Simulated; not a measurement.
# S2O8Mn2, r2SCAN: a self-consistent calculation at fixed positions

Program: an electronic-structure code (development build), plane waves with its own PAW datasets. The cell is a slab in vacuum. It was generated, and needn't be a real material.

## Input

Lengths are in Å, energies in eV and positions fractional. Keys for the starting density, mixing and convergence are left out.

```yaml
crystal:
  lattice:
    - [4.881203, 0.0, 0.0]
    - [0.021387, 6.951884, 0.0]
    - [0.0, 0.0, 21.37755399]
  atoms:
    - { symbol: S, position: [0.61372, 0.749049, 0.41746512] }
    - { symbol: S, position: [0.18282, 0.256659, 0.48092535] }
    - { symbol: O, position: [0.737449, 0.942423, 0.39777598] }
    - { symbol: O, position: [0.057511, 0.45059, 0.50385324] }
    - { symbol: O, position: [0.045873, 0.069805, 0.50262305] }
    - { symbol: O, position: [0.73871, 0.556587, 0.39761331] }
    - { symbol: Mn, position: [0.708692, 0.000119, 0.55285631] }
    - { symbol: Mn, position: [0.68226, 0.515547, 0.55566045] }
    - { symbol: O, position: [0.596105, 0.755763, 0.496237] }
    - { symbol: O, position: [0.203003, 0.245453, 0.40427007] }
    - { symbol: O, position: [0.511987, 0.246427, 0.51086604] }
    - { symbol: O, position: [0.894176, 0.753038, 0.60238669] }
kpoints:
  mp_grid: { grid: [4, 3, 1], shift: [0.5, 0.5, 0.0] }
magnetization:
  spin_polarized: false
scf:
  occupations: { method: fermi_dirac }
  lower_state_search: "off"
hamiltonian:
  pseudopotentials: { kind: paw }
  xc: r2scan
efield:
  axis: 3
  dipole_correction: true
basis:
  ecutwfc: 500
```

## Result

- Free energy: -14150.1024 eV per cell, -1179.1752 eV per atom (its zero depends on the PAW datasets)
- Energy extrapolated to zero smearing: -14149.9034 eV per cell
- Valence electrons: 90
- k-points at the start of the run: 6
- Spin: not polarised

Electrons near each atom are the smooth valence density's integral over a sphere (radii in Å: S 1.32, O 0.95, Mn 1.40). The spheres may overlap, only waves up to 11 Å⁻¹ are summed, and the values aren't ionic charges.

| Atom | Electrons |
|---|---|
| S 1 | 7.42 |
| S 2 | 7.87 |
| O 3 | 5.70 |
| O 4 | 5.78 |
| O 5 | 5.84 |
| O 6 | 5.71 |
| Mn 7 | 14.00 |
| Mn 8 | 13.87 |
| O 9 | 5.69 |
| O 10 | 5.57 |
| O 11 | 5.66 |
| O 12 | 5.39 |

Long-wave Fourier components of the smooth valence density, as its integral over the cell times exp(-iG·r), in electrons:

| h k l | d, Å | Re | Im |
|---|---|---|---|
| 0 0 1 | 21.378 | -81.9 | -0.27 |
| 0 0 2 | 10.689 | 60.8 | -1.80 |
| 0 0 3 | 7.126 | -34.2 | 7.15 |
| 0 1 0 | 6.952 | 0.18 | 1.38 |
| 0 1 1 | 6.611 | -2.82 | 0.06 |
| 0 1 -1 | 6.611 | 2.39 | 0.49 |
| 0 1 2 | 5.828 | 4.37 | -4.04 |
| 0 1 -2 | 5.828 | -3.76 | -4.76 |
| 0 0 4 | 5.344 | 10.8 | -14.8 |
| 0 1 3 | 4.976 | -4.19 | 8.60 |
| 0 1 -3 | 4.976 | 3.31 | 9.37 |
| 1 0 0 | 4.881 | -4.15 | 31.6 |
| 1 0 1 | 4.759 | -1.11 | -27.2 |
| 1 0 -1 | 4.759 | 9.60 | -28.5 |

This state isn't known to be the ground state.
